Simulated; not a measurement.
# SnFeF6, a composed functional: a self-consistent calculation at fixed positions

Program: an electronic-structure code (development build), plane waves with its own PAW datasets. The cell is a known structure type with other elements put in, at an estimated volume. It was generated, and needn't be a real material.

## Input

Lengths are in Å, energies in eV and positions fractional. Keys for the starting density, mixing and convergence are left out.

```yaml
crystal:
  lattice:
    - [2.65311553, 4.59532291, 0.0]
    - [-2.65311553, 4.59532291, 0.0]
    - [0.0, -3.06354894, 4.62161926]
  atoms:
    - { symbol: Sn, position: [0.0, 0.0, 0.0] }
    - { symbol: Fe, position: [0.5, 0.5, 0.5] }
    - { symbol: F, position: [0.421, 0.809, 0.249] }
    - { symbol: F, position: [0.019, 0.421, 0.249] }
    - { symbol: F, position: [0.809, 0.019, 0.249] }
    - { symbol: F, position: [0.579, 0.191, 0.751] }
    - { symbol: F, position: [0.981, 0.579, 0.751] }
    - { symbol: F, position: [0.191, 0.981, 0.751] }
kpoints:
  mp_grid: { grid: [4, 4, 4], shift: [0.0, 0.0, 0.0] }
magnetization:
  spin_polarized: false
scf:
  occupations: { method: fermi_dirac }
  lower_state_search: "off"
hamiltonian:
  pseudopotentials: { kind: paw }
  xc: { exchange: r2scan, correlation: pbesol }
basis:
  ecutwfc: 500
```

## Result

- Free energy: -15404.1339 eV per cell, -1925.5167 eV per atom (its zero depends on the PAW datasets)
- Energy extrapolated to zero smearing: -15404.1338 eV per cell
- Valence electrons: 72
- k-points at the start of the run: 14
- Spin: not polarised

Electrons near each atom are the smooth valence density's integral over a sphere (radii in Å: Sn 1.40, Fe 1.40, F 0.96). The spheres may overlap, only waves up to 11 Å⁻¹ are summed, and the values aren't ionic charges.

| Atom | Electrons |
|---|---|
| Sn 1 | 12.59 |
| Fe 2 | 14.45 |
| F 3 | 6.72 |
| F 4 | 6.72 |
| F 5 | 6.72 |
| F 6 | 6.72 |
| F 7 | 6.72 |
| F 8 | 6.72 |

Long-wave Fourier components of the smooth valence density, as its integral over the cell times exp(-iG·r), in electrons:

| h k l | d, Å | Re | Im |
|---|---|---|---|
| 0 0 1 | 4.622 | -2.65 | 0.00 |
| 1 0 0 | 4.362 | 3.07 | 0.00 |
| 0 1 0 | 4.362 | 3.07 | 0.00 |
| 1 1 -1 | 4.362 | 3.07 | 0.00 |
| 1 0 -1 | 3.830 | 17.7 | 0.00 |
| 0 1 -1 | 3.830 | 17.7 | 0.00 |
| 1 1 0 | 3.830 | 17.7 | 0.00 |
| 0 1 1 | 2.767 | 21.8 | 0.00 |
| 1 0 1 | 2.767 | 21.8 | 0.00 |
| 1 1 -2 | 2.767 | 21.8 | 0.00 |
| 1 -1 0 | 2.653 | 4.16 | 0.00 |
| 2 1 -1 | 2.653 | 4.16 | 0.00 |
| 1 2 -1 | 2.653 | 4.16 | 0.00 |
| 0 1 -2 | 2.374 | -7.84 | 0.00 |

This state isn't known to be the ground state.
